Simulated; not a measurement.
# Si4W2Rh2, a composed functional: a self-consistent calculation at fixed positions

Program: an electronic-structure code (development build), plane waves with its own PAW datasets. The cell is a known structure type with other elements put in, then strained and with its atoms displaced. It was generated, and needn't be a real material.

## Input

Lengths are in Å, energies in eV and positions fractional. Keys for the starting density, mixing and convergence are left out.

```yaml
crystal:
  lattice:
    - [3.874495, -0.010962, 0.00062]
    - [1.959331, -7.825667, -0.024576]
    - [-0.000609, -0.012142, -3.770458]
  atoms:
    - { symbol: Si, position: [0.294506, 0.473997, 0.238326] }
    - { symbol: Si, position: [0.71141, 0.525269, 0.71648] }
    - { symbol: W, position: [0.116875, 0.773528, 0.739417] }
    - { symbol: W, position: [0.899071, 0.231807, 0.271727] }
    - { symbol: Si, position: [0.449847, 0.113618, 0.736244] }
    - { symbol: Si, position: [0.578121, 0.89443, 0.288151] }
    - { symbol: Rh, position: [0.67576, 0.632567, 0.245968] }
    - { symbol: Rh, position: [0.299907, 0.383809, 0.725703] }
kpoints:
  mp_grid: { grid: [5, 3, 5], shift: [0.0, 0.5, 0.0] }
magnetization:
  spin_polarized: false
scf:
  occupations: { method: fermi_dirac }
  lower_state_search: "off"
hamiltonian:
  pseudopotentials: { kind: paw }
  xc:
    exchange: { pbe: { weight: 1.0, kappa: 0.857, mu: 0.1009 } }
    correlation: lyp
basis:
  ecutwfc: 420
```

## Result

- Free energy: -35464.9820 eV per cell, -4433.1227 eV per atom (its zero depends on the PAW datasets)
- Energy extrapolated to zero smearing: -35464.8918 eV per cell
- Valence electrons: 78
- k-points at the start of the run: 38
- Spin: not polarised

Electrons near each atom are the smooth valence density's integral over a sphere (radii in Å: Si 1.40, W 1.40, Rh 1.40). The spheres may overlap, only waves up to 11 Å⁻¹ are summed, and the values aren't ionic charges.

| Atom | Electrons |
|---|---|
| Si 1 | 5.54 |
| Si 2 | 5.49 |
| W 3 | 12.26 |
| W 4 | 12.28 |
| Si 5 | 3.82 |
| Si 6 | 3.96 |
| Rh 7 | 17.62 |
| Rh 8 | 17.72 |

Long-wave Fourier components of the smooth valence density, as its integral over the cell times exp(-iG·r), in electrons:

| h k l | d, Å | Re | Im |
|---|---|---|---|
| 0 1 0 | 7.820 | -20.5 | 0.96 |
| 0 2 0 | 3.910 | -13.6 | 0.57 |
| 0 0 1 | 3.770 | -4.38 | -0.08 |
| 1 1 0 | 3.766 | 0.65 | -0.76 |
| 1 0 0 | 3.756 | 0.34 | -1.13 |
| 0 1 1 | 3.405 | 2.23 | 1.33 |
| 0 1 -1 | 3.388 | -0.69 | 2.26 |
| 1 2 0 | 3.118 | 10.3 | 0.39 |
| 1 -1 0 | 3.101 | 12.2 | 2.93 |
| 0 2 1 | 2.723 | -19.7 | 0.30 |
| 0 2 -1 | 2.705 | 21.5 | -3.69 |
| 1 1 1 | 2.666 | -25.4 | -0.77 |
| 1 0 -1 | 2.663 | -25.1 | 0.09 |
| 1 1 -1 | 2.663 | 25.1 | -1.16 |

This state isn't known to be the ground state.
